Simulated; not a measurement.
# O2NH3, PBE: a self-consistent calculation at fixed positions

Program: an electronic-structure code (development build), plane waves with its own PAW datasets. The system is an isolated atom, molecule or cluster in a periodic box.

## Input

Lengths are in Å, energies in eV and positions fractional. Keys for the starting density, mixing and convergence are left out.

```yaml
crystal:
  lattice:
    - [10.333432, 0.0, 0.0]
    - [0.0, 12.270165, 0.0]
    - [0.0, 0.0, 10.740968]
  atoms:
    - { symbol: O, position: [0.551378023, 0.56976797, 0.567581765] }
    - { symbol: O, position: [0.560139, 0.485239319, 0.500906685] }
    - { symbol: "N", position: [0.444355468, 0.433069015, 0.481177579] }
    - { symbol: H, position: [0.526002463, 0.629567043, 0.516890991] }
    - { symbol: H, position: [0.452443079, 0.370432957, 0.423171677] }
    - { symbol: H, position: [0.439861, 0.386980881, 0.576828323] }
kpoints:
  mp_grid: { grid: [1, 1, 1], shift: [0.0, 0.0, 0.0] }
magnetization:
  spin_polarized: false
scf:
  occupations: { method: fermi_dirac }
  lower_state_search: "off"
hamiltonian:
  pseudopotentials: { kind: paw }
  xc: pbe
basis:
  ecutwfc: 420
```

## Result

- Free energy: -1560.6849 eV per cell, -260.1141 eV per atom (its zero depends on the PAW datasets)
- Energy extrapolated to zero smearing: -1560.6849 eV per cell
- Valence electrons: 20
- k-points at the start of the run: 1
- Spin: not polarised

Electrons near each atom are the smooth valence density's integral over a sphere (radii in Å: O 0.95, N 1.02, H 0.66). The spheres may overlap, only waves up to 11 Å⁻¹ are summed, and the values aren't ionic charges.

| Atom | Electrons |
|---|---|
| O 1 | 6.19 |
| O 2 | 6.23 |
| N 3 | 5.45 |
| H 4 | 1.11 |
| H 5 | 1.01 |
| H 6 | 0.75 |

Long-wave Fourier components of the smooth valence density, as its integral over the cell times exp(-iG·r), in electrons:

| h k l | d, Å | Re | Im |
|---|---|---|---|
| 0 1 0 | 12.270 | -17.8 | -0.62 |
| 0 0 1 | 10.741 | -18.6 | 2.04 |
| 1 0 0 | 10.333 | -18.1 | 1.91 |
| 0 1 1 | 8.082 | 15.2 | -1.10 |
| 0 1 -1 | 8.082 | 18.0 | 2.50 |
| 1 1 0 | 7.904 | 14.4 | -1.44 |
| 1 -1 0 | 7.904 | 17.8 | -2.43 |
| 1 0 1 | 7.447 | 15.9 | -3.65 |
| 1 0 -1 | 7.447 | 17.8 | 0.11 |
| 1 1 1 | 6.366 | -11.4 | 2.61 |
| 1 1 -1 | 6.366 | -15.6 | -0.17 |
| 1 -1 1 | 6.366 | -17.0 | 4.30 |
| 1 -1 -1 | 6.366 | -16.2 | 0.44 |
| 0 2 0 | 6.135 | 12.4 | 0.93 |

This state isn't known to be the ground state.
